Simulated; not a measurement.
# Sc3Ag3Sn3, PBEsol: a self-consistent calculation at fixed positions

Program: an electronic-structure code (development build), plane waves with its own PAW datasets. The cell is strained, with displaced atoms. It was generated, and needn't be a real material.

## Input

Lengths are in Å, energies in eV and positions fractional. Keys for the starting density, mixing and convergence are left out.

```yaml
crystal:
  lattice:
    - [3.466658, 6.011155, -0.009879]
    - [-3.472597, 6.014583, -0.008046]
    - [-0.001123, -0.006341, 4.260478]
  atoms:
    - { symbol: Sc, position: [0.561877, 0.421686, 0.566078] }
    - { symbol: Sc, position: [0.486398, 0.975766, 0.50979] }
    - { symbol: Sc, position: [0.951281, 0.584223, 0.494208] }
    - { symbol: Ag, position: [0.240891, 0.789474, 0.943908] }
    - { symbol: Ag, position: [0.726032, 0.026374, 0.972378] }
    - { symbol: Ag, position: [0.046462, 0.200299, 0.052391] }
    - { symbol: Sn, position: [0.653322, 0.711173, 0.989931] }
    - { symbol: Sn, position: [0.394411, 0.31071, 0.001518] }
    - { symbol: Sn, position: [0.96291, 0.001312, 0.521271] }
kpoints:
  mp_grid: { grid: [3, 3, 4], shift: [0.0, 0.5, 0.0] }
magnetization:
  spin_polarized: false
scf:
  occupations: { method: fermi_dirac, width: 0.0163 }
  lower_state_search: "off"
hamiltonian:
  pseudopotentials: { kind: paw }
  xc: pbesol
basis:
  ecutwfc: 420
```

## Result

- Free energy: -46749.7467 eV per cell, -5194.4163 eV per atom (its zero depends on the PAW datasets)
- Energy extrapolated to zero smearing: -46749.7455 eV per cell
- Valence electrons: 132
- k-points at the start of the run: 19
- Spin: not polarised

Electrons near each atom are the smooth valence density's integral over a sphere (radii in Å: Sc 1.40, Ag 1.40, Sn 1.40). The spheres may overlap, only waves up to 11 Å⁻¹ are summed, and the values aren't ionic charges.

| Atom | Electrons |
|---|---|
| Sc 1 | 9.68 |
| Sc 2 | 9.75 |
| Sc 3 | 9.52 |
| Ag 4 | 18.34 |
| Ag 5 | 18.86 |
| Ag 6 | 18.22 |
| Sn 7 | 12.76 |
| Sn 8 | 12.92 |
| Sn 9 | 12.63 |

Long-wave Fourier components of the smooth valence density, as the integral over the cell of the density times exp(-iG·r), in electrons:

| h k l | d, Å | Re | Im |
|---|---|---|---|
| 0 1 0 | 6.013 | 23.7 | -0.40 |
| 1 1 0 | 6.013 | 8.83 | 2.74 |
| 1 0 0 | 6.008 | 0.99 | 5.69 |
| 0 0 1 | 4.261 | 31.0 | 8.43 |
| 1 1 -1 | 3.481 | 9.02 | -10.9 |
| 1 0 -1 | 3.478 | -3.10 | -0.72 |
| 0 1 -1 | 3.478 | 18.5 | -4.67 |
| 0 1 1 | 3.475 | 2.95 | -1.90 |
| 1 2 0 | 3.473 | 14.3 | 6.93 |
| 1 0 1 | 3.472 | -4.40 | -14.4 |
| 1 1 1 | 3.471 | -2.81 | 5.52 |
| 1 -1 0 | 3.470 | 8.57 | 11.0 |
| 2 1 0 | 3.470 | -1.42 | -27.8 |
| 0 2 0 | 3.006 | -2.02 | -2.12 |

This state isn't known to be the ground state.
